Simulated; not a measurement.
# Cl12Ru4, r2SCAN: a self-consistent calculation at fixed positions

Program: an electronic-structure code (development build), plane waves with its own PAW datasets. The cell matches entry 1535287 of the Crystallography Open Database, at 1.011 times its volume per atom.

## Input

Lengths are in Å, energies in eV and positions fractional. Keys for the starting density, mixing and convergence are left out.

```yaml
crystal:
  lattice:
    - [10.61426261, 0.0, 0.0]
    - [0.0, 5.65434276, 0.0]
    - [0.0, 0.0, 6.12816419]
  atoms:
    - { symbol: Cl, position: [0.599, 0.25, 0.595] }
    - { symbol: Cl, position: [0.901, 0.25, 0.595] }
    - { symbol: Cl, position: [0.099, 0.75, 0.405] }
    - { symbol: Cl, position: [0.401, 0.75, 0.405] }
    - { symbol: Ru, position: [0.25, 0.01634, 0.2555] }
    - { symbol: Ru, position: [0.25, 0.48366, 0.2555] }
    - { symbol: Ru, position: [0.75, 0.98366, 0.7445] }
    - { symbol: Ru, position: [0.75, 0.51634, 0.7445] }
    - { symbol: Cl, position: [0.4079, 0.25, 0.0988] }
    - { symbol: Cl, position: [0.0921, 0.25, 0.0988] }
    - { symbol: Cl, position: [0.9079, 0.75, 0.9012] }
    - { symbol: Cl, position: [0.5921, 0.75, 0.9012] }
    - { symbol: Cl, position: [0.25, 0.25, 0.5688] }
    - { symbol: Cl, position: [0.75, 0.75, 0.4312] }
    - { symbol: Cl, position: [0.25, 0.75, 0.9536] }
    - { symbol: Cl, position: [0.75, 0.25, 0.0464] }
kpoints:
  mp_grid: { grid: [2, 3, 3], shift: [0.5, 0.5, 0.5] }
magnetization:
  spin_polarized: false
scf:
  occupations: { method: fermi_dirac }
  lower_state_search: "off"
hamiltonian:
  pseudopotentials: { kind: paw }
  xc: r2scan
basis:
  ecutwfc: 500
```

## Result

- Free energy: -36577.3399 eV per cell, -2286.0837 eV per atom (its zero depends on the PAW datasets)
- Energy extrapolated to zero smearing: -36577.1894 eV per cell
- Valence electrons: 148
- k-points at the start of the run: 4
- Spin: not polarised

Electrons near each atom are the smooth valence density's integral over a sphere (radii in Å: Cl 1.28, Ru 1.40). The spheres may overlap, only waves up to 11 Å⁻¹ are summed, and the values aren't ionic charges.

| Atom | Electrons |
|---|---|
| Cl 1 | 6.26 |
| Cl 2 | 6.26 |
| Cl 3 | 6.26 |
| Cl 4 | 6.26 |
| Ru 5 | 15.29 |
| Ru 6 | 15.29 |
| Ru 7 | 15.29 |
| Ru 8 | 15.29 |
| Cl 9 | 6.28 |
| Cl 10 | 6.28 |
| Cl 11 | 6.28 |
| Cl 12 | 6.28 |
| Cl 13 | 6.29 |
| Cl 14 | 6.29 |
| Cl 15 | 6.26 |
| Cl 16 | 6.26 |

Long-wave Fourier components of the smooth valence density, as the integral over the cell of the density times exp(-iG·r), in electrons:

| h k l | d, Å | Re | Im |
|---|---|---|---|
| 0 0 1 | 6.128 | -1.67 | 0.00 |
| 1 0 1 | 5.307 | -59.5 | 0.00 |
| 1 0 -1 | 5.307 | 59.5 | 0.00 |
| 2 0 0 | 5.307 | -59.1 | 0.00 |
| 1 1 0 | 4.990 | -4.55 | 0.00 |
| 1 -1 0 | 4.990 | 4.55 | 0.00 |
| 0 1 1 | 4.156 | -4.07 | 0.00 |
| 0 1 -1 | 4.156 | 4.07 | 0.00 |
| 2 0 1 | 4.012 | 2.27 | 0.00 |
| 2 0 -1 | 4.012 | 2.27 | 0.00 |
| 1 1 1 | 3.870 | 0.27 | 0.00 |
| 1 1 -1 | 3.870 | 0.27 | 0.00 |
| 1 -1 1 | 3.870 | -0.27 | 0.00 |
| 1 -1 -1 | 3.870 | -0.27 | 0.00 |

This state isn't known to be the ground state.
